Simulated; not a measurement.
# FeO3Ba, a composed functional: a self-consistent calculation at fixed positions

Program: an electronic-structure code (development build), plane waves with its own PAW datasets. The cell is strained, with displaced atoms. It was generated, and needn't be a real material.

## Input

Lengths are in Å, energies in eV and positions fractional. Keys for the starting density, mixing and convergence are left out.

```yaml
crystal:
  lattice:
    - [4.119856, 0.038814, 0.100226]
    - [0.038814, 4.086727, 0.036447]
    - [0.100226, 0.036447, 4.060351]
  atoms:
    - { symbol: Fe, position: [0.522654, 0.54443, 0.52536], spin: 4.0 }
    - { symbol: O, position: [0.485822, 0.460076, 0.021311] }
    - { symbol: O, position: [0.025513, 0.497277, 0.500122] }
    - { symbol: O, position: [0.499054, 0.971329, 0.522074] }
    - { symbol: Ba, position: [0.986567, 0.984701, 0.994039] }
kpoints:
  mp_grid: { grid: [3, 3, 3], shift: [0, 0, 0] }
magnetization:
  spin_polarized: true
scf:
  occupations: { method: fermi_dirac }
hamiltonian:
  pseudopotentials: { kind: paw }
  xc:
    exchange: pbe
    correlation: pbe
    exx: { coeff: 0.115, omega: 0.196 }
basis:
  ecutwfc: 420
```

## Result

The hybrid ran on the mesh above. Its free energy and density were then corrected to a 5×5×5 mesh, by adding the change that a PBE run showed between the two meshes.

- Free energy: -12135.0226 eV per cell, -2427.0045 eV per atom (its zero depends on the PAW datasets)
- Valence electrons: 44
- k-points at the start of the run: 14
- Spin: collinear
- Total spin moment of the cell: about 4.0 μB

Electrons near each atom are the smooth valence density's integral over a sphere (radii in Å: Fe 1.40, O 0.95, Ba 1.40). The spheres may overlap, only waves up to 11 Å⁻¹ are summed, and the values aren't ionic charges. The spin moments are the program's own, from other spheres that don't overlap.

| Atom | Electrons | Spin moment, μB |
|---|---|---|
| Fe 1 | 15.97 | 3.09 |
| O 2 | 5.59 | 0.07 |
| O 3 | 5.59 | 0.06 |
| O 4 | 5.66 | 0.19 |
| Ba 5 | 7.39 | 0.01 |

Long-wave Fourier components of the smooth valence density, as the integral over the cell of the density times exp(-iG·r), in electrons:

| h k l | d, Å | Re | Im |
|---|---|---|---|
| 1 0 0 | 4.116 | -12.5 | 0.94 |
| 0 1 0 | 4.086 | -12.1 | 3.63 |
| 0 0 1 | 4.056 | -12.4 | 2.26 |
| 1 0 1 | 2.962 | 9.41 | -2.56 |
| 1 1 0 | 2.926 | 8.66 | -2.67 |
| 0 1 1 | 2.904 | 8.70 | -4.90 |
| 1 -1 0 | 2.873 | 9.62 | 2.32 |
| 0 1 -1 | 2.854 | 10.0 | -4.08 |
| 1 0 -1 | 2.821 | 9.56 | 0.68 |
| 1 1 1 | 2.428 | 5.15 | 6.29 |
| 1 -1 1 | 2.369 | 3.02 | -2.64 |
| 1 1 -1 | 2.322 | 2.89 | 5.05 |
| 1 -1 -1 | 2.321 | 3.55 | -3.76 |
| 2 0 0 | 2.058 | 18.4 | -2.64 |

This state isn't known to be the ground state. The atoms' spin moments are those before the correction to the finer mesh. A hybrid can settle in a wrong state on a partly filled d or f shell, so these values are doubtful.
